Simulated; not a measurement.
# Tm4Co8, a composed functional: a self-consistent calculation at fixed positions

Program: an electronic-structure code (development build), plane waves with its own PAW datasets. The cell is a slab in vacuum. It was generated, and needn't be a real material.

## Input

Lengths are in Å, energies in eV and positions fractional. Keys for the starting density, mixing and convergence are left out.

```yaml
crystal:
  lattice:
    - [5.051458, 0.0, 0.0]
    - [2.49577, -4.42602, 0.0]
    - [0.0, 0.0, 24.59829833]
  atoms:
    - { symbol: Tm, position: [0.289901, 0.231341, 0.47278103] }
    - { symbol: Tm, position: [0.624632, 0.535599, 0.64209694] }
    - { symbol: Tm, position: [0.268622, 0.236952, 0.34555236] }
    - { symbol: Tm, position: [0.630165, 0.598706, 0.50831283] }
    - { symbol: Co, position: [0.780219, 0.799111, 0.40624445] }
    - { symbol: Co, position: [0.165054, 0.083384, 0.57225039] }
    - { symbol: Co, position: [0.299443, 0.758208, 0.41044958] }
    - { symbol: Co, position: [0.648745, 0.069796, 0.57904058] }
    - { symbol: Co, position: [0.753257, 0.281415, 0.42227889] }
    - { symbol: Co, position: [0.166876, 0.567543, 0.58128447] }
    - { symbol: Co, position: [0.94331, 0.977012, 0.49447441] }
    - { symbol: Co, position: [0.317463, 0.25337, 0.65444764] }
kpoints:
  mp_grid: { grid: [4, 4, 1], shift: [0.0, 0.5, 0.0] }
magnetization:
  spin_polarized: false
scf:
  occupations: { method: fermi_dirac, width: 0.016 }
  lower_state_search: "off"
hamiltonian:
  pseudopotentials: { kind: paw }
  xc: { exchange: { b88: 0.12, pbe: 0.88 }, correlation: lyp }
efield:
  axis: 3
  dipole_correction: true
basis:
  ecutwfc: 420
```

## Result

- Free energy: -92636.2148 eV per cell, -7719.6846 eV per atom (its zero depends on the PAW datasets)
- Energy extrapolated to zero smearing: -92636.1635 eV per cell
- Valence electrons: 228
- k-points at the start of the run: 8
- Spin: not polarised

Electrons near each atom are the smooth valence density's integral over a sphere (radii in Å: Tm 1.40, Co 1.39). The spheres may overlap, only waves up to 11 Å⁻¹ are summed, and the values aren't ionic charges.

| Atom | Electrons |
|---|---|
| Tm 1 | 21.17 |
| Tm 2 | 20.97 |
| Tm 3 | 20.89 |
| Tm 4 | 21.14 |
| Co 5 | 16.58 |
| Co 6 | 16.78 |
| Co 7 | 16.63 |
| Co 8 | 16.75 |
| Co 9 | 16.86 |
| Co 10 | 16.73 |
| Co 11 | 16.90 |
| Co 12 | 16.58 |

Long-wave Fourier components of the smooth valence density, as its integral over the cell times exp(-iG·r), in electrons:

| h k l | d, Å | Re | Im |
|---|---|---|---|
| 0 0 1 | 24.598 | -187 | 7.02 |
| 0 0 2 | 12.299 | 92.1 | -7.24 |
| 0 0 3 | 8.199 | -2.18 | -0.47 |
| 0 0 4 | 6.150 | -38.2 | 10.5 |
| 0 0 5 | 4.920 | 28.6 | -15.1 |
| 0 1 0 | 4.426 | -0.67 | -28.1 |
| 1 0 0 | 4.400 | -20.6 | -16.5 |
| 1 1 0 | 4.375 | -14.1 | -4.95 |
| 0 1 1 | 4.356 | -1.92 | 3.55 |
| 0 1 -1 | 4.356 | -5.78 | 30.5 |
| 1 0 1 | 4.331 | 7.88 | -2.51 |
| 1 0 -1 | 4.331 | 17.0 | 18.1 |
| 1 1 1 | 4.307 | 6.07 | 10.5 |
| 1 1 -1 | 4.307 | 3.59 | -1.98 |

This state isn't known to be the ground state.
